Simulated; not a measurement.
# MnCo2Sn, a composed functional: a self-consistent calculation at fixed positions

Program: an electronic-structure code (development build), plane waves with its own PAW datasets. The cell is a known structure type with other elements put in, at an estimated volume. It was generated, and needn't be a real material.

## Input

Lengths are in Å, energies in eV and positions fractional. Keys for the starting density, mixing and convergence are left out.

```yaml
crystal:
  lattice:
    - [0.0, 3.01692, 3.01692]
    - [3.01692, 0.0, 3.01692]
    - [3.01692, 3.01692, 0.0]
  atoms:
    - { symbol: Mn, position: [0.0, 0.0, 0.0], spin: 4.5 }
    - { symbol: Co, position: [0.25, 0.25, 0.25], spin: 3.0 }
    - { symbol: Co, position: [0.75, 0.75, 0.75], spin: -3.0 }
    - { symbol: Sn, position: [0.5, 0.5, 0.5] }
kpoints:
  mp_grid: { grid: [5, 5, 5], shift: [0, 0, 0] }
magnetization:
  spin_polarized: true
scf:
  occupations: { method: gaussian, width: 0.0282 }
hamiltonian:
  pseudopotentials: { kind: paw }
  xc:
    exchange: pbe
    correlation: pbe
    exx: { coeff: 0.438, omega: 0.21 }
basis:
  ecutwfc: 420
```

## Result

- Free energy: -20177.1496 eV per cell, -5044.2874 eV per atom (its zero depends on the PAW datasets)
- Energy extrapolated to zero smearing: -20177.1495 eV per cell
- Valence electrons: 63
- k-points at the start of the run: 10
- Spin: collinear
- Total spin moment of the cell: about 4.2 μB

Electrons near each atom are the smooth valence density's integral over a sphere (radii in Å: Mn 1.40, Co 1.39, Sn 1.40). The spheres may overlap, only waves up to 11 Å⁻¹ are summed, and the values aren't ionic charges. The spin moments are the program's own, from other spheres that don't overlap.

| Atom | Electrons | Spin moment, μB |
|---|---|---|
| Mn 1 | 14.46 | 4.22 |
| Co 2 | 16.81 | 1.92 |
| Co 3 | 16.78 | -1.91 |
| Sn 4 | 12.75 | -0.02 |

Long-wave Fourier components of the smooth valence density, as its integral over the cell times exp(-iG·r), in electrons:

| h k l | d, Å | Re | Im |
|---|---|---|---|
| 0 0 1 | 3.484 | 2.05 | -0.01 |
| 0 1 0 | 3.484 | 2.05 | -0.01 |
| 1 0 0 | 3.484 | 2.05 | -0.01 |
| 1 1 1 | 3.484 | 2.05 | 0.01 |
| 0 1 1 | 3.017 | -6.71 | 0.00 |
| 1 0 1 | 3.017 | -6.71 | 0.00 |
| 1 1 0 | 3.017 | -6.71 | 0.00 |
| 0 1 -1 | 2.133 | 33.9 | 0.00 |
| 1 0 -1 | 2.133 | 33.9 | 0.00 |
| 1 1 2 | 2.133 | 33.9 | 0.00 |
| 1 -1 0 | 2.133 | 33.9 | 0.00 |
| 1 2 1 | 2.133 | 33.9 | 0.00 |
| 2 1 1 | 2.133 | 33.9 | 0.00 |
| 0 1 2 | 1.819 | 2.26 | 0.00 |

This state isn't known to be the ground state.
